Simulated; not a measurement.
# C2B4Li4, CAM-B3LYP: a self-consistent calculation at fixed positions

Program: an electronic-structure code (development build), plane waves with its own PAW datasets. The cell is strained, with displaced atoms. It was generated, and needn't be a real material.

## Input

Lengths are in Å, energies in eV and positions fractional. Keys for the starting density, mixing and convergence are left out.

```yaml
crystal:
  lattice:
    - [4.074867, 0.032752, 0.039844]
    - [0.032752, 4.244112, 0.042456]
    - [0.068402, 0.072887, 7.199189]
  atoms:
    - { symbol: C, position: [0.992156, 0.500953, 0.210666] }
    - { symbol: C, position: [0.517544, 0.963196, 0.809765] }
    - { symbol: B, position: [0.267615, 0.484017, 0.020304] }
    - { symbol: B, position: [0.513203, 0.754107, 0.931492] }
    - { symbol: B, position: [0.71456, 0.489023, 0.024191] }
    - { symbol: B, position: [0.50662, 0.226287, 0.939216] }
    - { symbol: Li, position: [0.067918, 0.973376, 0.50174] }
    - { symbol: Li, position: [0.46688, 0.506764, 0.488843] }
    - { symbol: Li, position: [0.4956, 0.944538, 0.224608] }
    - { symbol: Li, position: [0.971149, 0.503808, 0.789685] }
kpoints:
  mp_grid: { grid: [3, 3, 2], shift: [0, 0, 0] }
magnetization:
  spin_polarized: false
scf:
  occupations: { method: fermi_dirac, width: 0.0102 }
hamiltonian:
  pseudopotentials: { kind: paw }
  xc: cam_b3lyp
basis:
  ecutwfc: 420
```

## Result

The hybrid ran on the mesh above. Its free energy and density were then corrected to a 5×4×3 mesh, by adding the change that a BLYP run showed between the two meshes.

- Free energy: -1938.7727 eV per cell, -193.8773 eV per atom (its zero depends on the PAW datasets)
- Valence electrons: 32
- k-points at the start of the run: 10
- Spin: not polarised

Electrons near each atom are the smooth valence density's integral over a sphere (radii in Å: C 1.06, B 1.15, Li 1.40). The spheres may overlap, only waves up to 11 Å⁻¹ are summed, and the values aren't ionic charges.

| Atom | Electrons |
|---|---|
| C 1 | 3.50 |
| C 2 | 4.38 |
| B 3 | 3.47 |
| B 4 | 4.42 |
| B 5 | 3.65 |
| B 6 | 3.89 |
| Li 7 | 2.44 |
| Li 8 | 2.37 |
| Li 9 | 2.63 |
| Li 10 | 3.07 |

Long-wave Fourier components of the smooth valence density, as its integral over the cell times exp(-iG·r), in electrons:

| h k l | d, Å | Re | Im |
|---|---|---|---|
| 0 0 1 | 7.197 | 8.34 | 0.91 |
| 0 1 0 | 4.243 | -3.96 | 1.66 |
| 1 0 0 | 4.074 | -4.77 | -0.24 |
| 0 1 1 | 3.687 | -3.39 | 1.96 |
| 0 1 -1 | 3.624 | -3.14 | -2.79 |
| 0 0 2 | 3.599 | 1.43 | 3.22 |
| 1 0 1 | 3.575 | -4.59 | -1.14 |
| 1 0 -1 | 3.517 | -3.20 | 4.32 |
| 1 1 0 | 2.962 | -4.50 | -1.53 |
| 1 -1 0 | 2.916 | -4.33 | 0.34 |
| 0 1 2 | 2.772 | -2.38 | 0.29 |
| 1 1 1 | 2.766 | -5.24 | -0.59 |
| 1 0 2 | 2.723 | -2.57 | -4.13 |
| 0 1 -2 | 2.718 | -1.64 | -2.14 |

This state isn't known to be the ground state.
